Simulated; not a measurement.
# TaSe2Pb, PBE: a self-consistent calculation at fixed positions

Program: an electronic-structure code (development build), plane waves with its own PAW datasets. The cell matches entry 1537921 of the Crystallography Open Database, at 1.020 times its volume per atom.

## Input

Lengths are in Å, energies in eV and positions fractional. Keys for the starting density, mixing and convergence are left out.

```yaml
crystal:
  lattice:
    - [3.46266, 0.0, 0.0]
    - [-1.73133, 2.998754, 0.0]
    - [0.0, 0.0, 9.41159]
  atoms:
    - { symbol: Ta, position: [0.3333, 0.6667, 0.5] }
    - { symbol: Se, position: [0.0, 0.0, 0.31] }
    - { symbol: Se, position: [0.0, 0.0, 0.69] }
    - { symbol: Pb, position: [0.0, 0.0, 0.0] }
kpoints:
  mp_grid: { grid: [6, 6, 2], shift: [0.0, 0.0, 0.5] }
magnetization:
  spin_polarized: false
scf:
  occupations: { method: fermi_dirac, width: 0.0348 }
  lower_state_search: "off"
hamiltonian:
  pseudopotentials: { kind: paw }
  xc: pbe
basis:
  ecutwfc: 420
```

## Result

- Free energy: -32779.2463 eV per cell, -8194.8116 eV per atom (its zero depends on the PAW datasets)
- Energy extrapolated to zero smearing: -32779.2367 eV per cell
- Valence electrons: 59
- k-points at the start of the run: 13
- Spin: not polarised

Electrons near each atom are the smooth valence density's integral over a sphere (radii in Å: Ta 1.40, Se 1.40, Pb 1.40). The spheres may overlap, only waves up to 11 Å⁻¹ are summed, and the values aren't ionic charges.

| Atom | Electrons |
|---|---|
| Ta 1 | 11.05 |
| Se 2 | 15.13 |
| Se 3 | 15.13 |
| Pb 4 | 11.92 |

Long-wave Fourier components of the smooth valence density, as its integral over the cell times exp(-iG·r), in electrons:

| h k l | d, Å | Re | Im |
|---|---|---|---|
| 0 0 1 | 9.412 | -10.3 | 0.00 |
| 0 0 2 | 4.706 | 0.39 | 0.00 |
| 0 0 3 | 3.137 | 21.4 | 0.00 |
| 0 1 0 | 2.999 | 25.9 | 5.63 |
| 1 0 0 | 2.999 | 25.9 | -5.63 |
| 1 -1 0 | 2.999 | 25.9 | 5.63 |
| 0 1 1 | 2.857 | 2.37 | -5.29 |
| 0 1 -1 | 2.857 | 2.37 | -5.29 |
| 1 0 1 | 2.857 | 2.37 | 5.29 |
| 1 0 -1 | 2.857 | 2.37 | 5.29 |
| 1 -1 1 | 2.857 | 2.37 | -5.29 |
| 1 -1 -1 | 2.857 | 2.37 | -5.29 |
| 0 1 2 | 2.529 | -10.5 | 4.44 |
| 0 1 -2 | 2.529 | -10.5 | 4.44 |

This state isn't known to be the ground state.
